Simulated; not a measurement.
# B2YCo3, r2SCAN: a self-consistent calculation at fixed positions

Program: an electronic-structure code (development build), plane waves with its own PAW datasets. The cell is a crystal's, with a point defect. It was generated, and needn't be a real material.

## Input

Lengths are in Å, energies in eV and positions fractional. Keys for the starting density, mixing and convergence are left out.

```yaml
crystal:
  lattice:
    - [2.568878, 4.445111, -0.001592]
    - [-2.558606, 4.439181, 0.003581]
    - [-0.003117, 0.000692, 3.098051]
  atoms:
    - { symbol: B, position: [0.280735, 0.310687, 0.966784] }
    - { symbol: B, position: [0.693946, 0.676579, 0.117094] }
    - { symbol: "Y", position: [0.503085, 0.501228, 0.531017] }
    - { symbol: Co, position: [0.478669, 0.002627, 0.52716] }
    - { symbol: Co, position: [0.002003, 0.511385, 0.499924] }
    - { symbol: Co, position: [0.995077, 0.998965, 0.942661] }
kpoints:
  mp_grid: { grid: [4, 4, 6], shift: [0.5, 0.5, 0.5] }
magnetization:
  spin_polarized: false
scf:
  occupations: { method: fermi_dirac }
  lower_state_search: "off"
hamiltonian:
  pseudopotentials: { kind: paw }
  xc: r2scan
basis:
  ecutwfc: 500
```

## Result

- Free energy: -19562.0718 eV per cell, -3260.3453 eV per atom (its zero depends on the PAW datasets)
- Energy extrapolated to zero smearing: -19561.9555 eV per cell
- Valence electrons: 68
- k-points at the start of the run: 48
- Spin: not polarised

Electrons near each atom are the smooth valence density's integral over a sphere (radii in Å: B 1.15, Y 1.40, Co 1.39). The spheres may overlap, only waves up to 11 Å⁻¹ are summed, and the values aren't ionic charges.

| Atom | Electrons |
|---|---|
| B 1 | 3.08 |
| B 2 | 3.31 |
| Y 3 | 9.70 |
| Co 4 | 17.30 |
| Co 5 | 17.53 |
| Co 6 | 16.24 |

Long-wave Fourier components of the smooth valence density, as its integral over the cell times exp(-iG·r), in electrons:

| h k l | d, Å | Re | Im |
|---|---|---|---|
| 1 0 0 | 4.445 | 6.04 | -1.63 |
| 1 1 0 | 4.442 | -10.2 | -0.56 |
| 0 1 0 | 4.436 | 5.35 | 0.91 |
| 0 0 1 | 3.098 | -16.5 | 7.08 |
| 2 1 0 | 2.567 | 8.66 | 5.35 |
| 1 -1 0 | 2.564 | -4.93 | -2.10 |
| 1 2 0 | 2.562 | 9.06 | -1.95 |
| 1 0 -1 | 2.543 | 13.1 | 0.17 |
| 0 1 1 | 2.542 | 15.2 | 4.59 |
| 1 1 1 | 2.542 | 27.3 | 4.16 |
| 1 1 -1 | 2.541 | 28.5 | -2.41 |
| 1 0 1 | 2.540 | 15.2 | 3.09 |
| 0 1 -1 | 2.538 | 13.5 | -6.28 |
| 2 0 0 | 2.223 | 33.2 | 2.79 |

This state isn't known to be the ground state.
